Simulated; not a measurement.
# Au2Bi2C2Ca2, PBE: a self-consistent calculation at fixed positions

Program: an electronic-structure code (development build), plane waves with its own PAW datasets. The cell is a known structure type with other elements put in, at an estimated volume. It was generated, and needn't be a real material.

## Input

Lengths are in Å, energies in eV and positions fractional. Keys for the starting density, mixing and convergence are left out.

```yaml
crystal:
  lattice:
    - [2.767607, 2.767607, 0.0]
    - [2.767607, -2.767607, 0.0]
    - [0.0, 0.0, -14.034245]
  atoms:
    - { symbol: Au, position: [0.25, 0.25, 0.0] }
    - { symbol: Au, position: [0.75, 0.75, 0.0] }
    - { symbol: Bi, position: [0.25, 0.75, 0.9051] }
    - { symbol: Bi, position: [0.75, 0.25, 0.0949] }
    - { symbol: C, position: [0.25, 0.25, 0.5] }
    - { symbol: C, position: [0.75, 0.75, 0.5] }
    - { symbol: Ca, position: [0.25, 0.75, 0.5994] }
    - { symbol: Ca, position: [0.75, 0.25, 0.4006] }
kpoints:
  mp_grid: { grid: [5, 5, 2], shift: [0.5, 0.5, 0.5] }
magnetization:
  spin_polarized: false
scf:
  occupations: { method: fermi_dirac }
  lower_state_search: "off"
hamiltonian:
  pseudopotentials: { kind: paw }
  xc: pbe
basis:
  ecutwfc: 420
```

## Result

- Free energy: -55209.6055 eV per cell, -6901.2007 eV per atom (its zero depends on the PAW datasets)
- Energy extrapolated to zero smearing: -55209.4789 eV per cell
- Valence electrons: 96
- k-points at the start of the run: 6
- Spin: not polarised

Electrons near each atom are the smooth valence density's integral over a sphere (radii in Å: Au 1.40, Bi 1.40, C 1.06, Ca 1.40). The spheres may overlap, only waves up to 11 Å⁻¹ are summed, and the values aren't ionic charges.

| Atom | Electrons |
|---|---|
| Au 1 | 18.97 |
| Au 2 | 18.97 |
| Bi 3 | 13.74 |
| Bi 4 | 13.74 |
| C 5 | 3.34 |
| C 6 | 3.34 |
| Ca 7 | 8.66 |
| Ca 8 | 8.66 |

Long-wave Fourier components of the smooth valence density, as its integral over the cell times exp(-iG·r), in electrons:

| h k l | d, Å | Re | Im |
|---|---|---|---|
| 0 0 1 | 14.034 | 37.5 | 0.00 |
| 0 0 2 | 7.017 | 57.2 | 0.00 |
| 0 0 3 | 4.678 | 23.3 | 0.00 |
| 0 1 1 | 3.770 | -18.7 | 0.00 |
| 0 1 -1 | 3.770 | 18.7 | 0.00 |
| 1 0 1 | 3.770 | 18.7 | 0.00 |
| 1 0 -1 | 3.770 | -18.7 | 0.00 |
| 0 0 4 | 3.509 | 8.10 | 0.00 |
| 0 1 2 | 3.418 | -4.91 | 0.00 |
| 0 1 -2 | 3.418 | 4.91 | 0.00 |
| 1 0 2 | 3.418 | 4.91 | 0.00 |
| 1 0 -2 | 3.418 | -4.91 | 0.00 |
| 0 1 3 | 3.002 | -26.2 | 0.00 |
| 0 1 -3 | 3.002 | 26.2 | 0.00 |

This state isn't known to be the ground state.
